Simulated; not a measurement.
# Pt3S4Cs2, PBE with spin-orbit coupling: a self-consistent calculation at fixed positions

Program: an electronic-structure code (development build), plane waves with its own PAW datasets. The cell is strained, with displaced atoms. It was generated, and needn't be a real material.

## Input

Lengths are in Å, energies in eV and positions fractional. Keys for the starting density, mixing and convergence are left out.

```yaml
crystal:
  lattice:
    - [-5.199454, 0.032192, 3.180799]
    - [5.215673, 0.037846, 3.208363]
    - [0.01165, 6.696864, 3.269113]
  atoms:
    - { symbol: Pt, position: [0.998376, 0.002541, 0.999544] }
    - { symbol: S, position: [0.716121, 0.051973, 0.229991] }
    - { symbol: S, position: [0.288726, 0.966719, 0.764503] }
    - { symbol: S, position: [0.958631, 0.287059, 0.756028] }
    - { symbol: S, position: [0.057859, 0.727521, 0.216668] }
    - { symbol: Pt, position: [0.990354, 0.496003, 0.995436] }
    - { symbol: Pt, position: [0.499736, 0.008817, 0.004697] }
    - { symbol: Cs, position: [0.65552, 0.665279, 0.684563] }
    - { symbol: Cs, position: [0.333312, 0.338138, 0.321643] }
kpoints:
  mp_grid: { grid: [4, 4, 3], shift: [0.5, 0.0, 0.0] }
magnetization:
  noncollinear: true
  spin_orbit: true
scf:
  occupations: { method: fermi_dirac, width: 0.0734 }
hamiltonian:
  pseudopotentials: { kind: paw_fr }
  xc: pbe
basis:
  ecutwfc: 420
```

## Result

- Free energy: -52637.2251 eV per cell, -5848.5806 eV per atom (its zero depends on the PAW datasets)
- Energy extrapolated to zero smearing: -52637.2250 eV per cell
- Valence electrons: 96
- k-points at the start of the run: 24
- Spin: spinor wavefunctions, with every site's spin moment under 0.01 μB

Electrons near each atom are the smooth valence density's integral over a sphere (radii in Å: Pt 1.40, S 1.32, Cs 1.40). The spheres may overlap, only waves up to 11 Å⁻¹ are summed, and the values aren't ionic charges.

| Atom | Electrons |
|---|---|
| Pt 1 | 17.35 |
| S 2 | 5.57 |
| S 3 | 5.49 |
| S 4 | 5.49 |
| S 5 | 5.62 |
| Pt 6 | 17.08 |
| Pt 7 | 17.16 |
| Cs 8 | 6.71 |
| Cs 9 | 6.71 |

Long-wave Fourier components of the smooth valence density, as the integral over the cell of the density times exp(-iG·r), in electrons:

| h k l | d, Å | Re | Im |
|---|---|---|---|
| 0 0 1 | 6.661 | 44.9 | 0.31 |
| 1 -1 0 | 5.207 | -11.8 | -0.61 |
| 0 1 1 | 5.085 | 15.4 | -1.65 |
| 1 0 1 | 5.063 | 15.2 | 1.81 |
| 0 1 0 | 5.016 | 15.7 | -1.81 |
| 1 0 0 | 4.999 | 15.1 | 0.39 |
| 1 -1 -1 | 4.104 | -18.1 | -1.96 |
| 1 -1 1 | 4.101 | -18.3 | -1.15 |
| 0 1 2 | 3.478 | 15.9 | -2.41 |
| 1 0 2 | 3.469 | 16.1 | 1.59 |
| 0 1 -1 | 3.412 | 15.5 | 0.24 |
| 1 0 -1 | 3.408 | 15.7 | 0.33 |
| 0 0 2 | 3.330 | 19.0 | -1.05 |
| 1 1 1 | 3.194 | 6.76 | -0.76 |

This state isn't known to be the ground state.
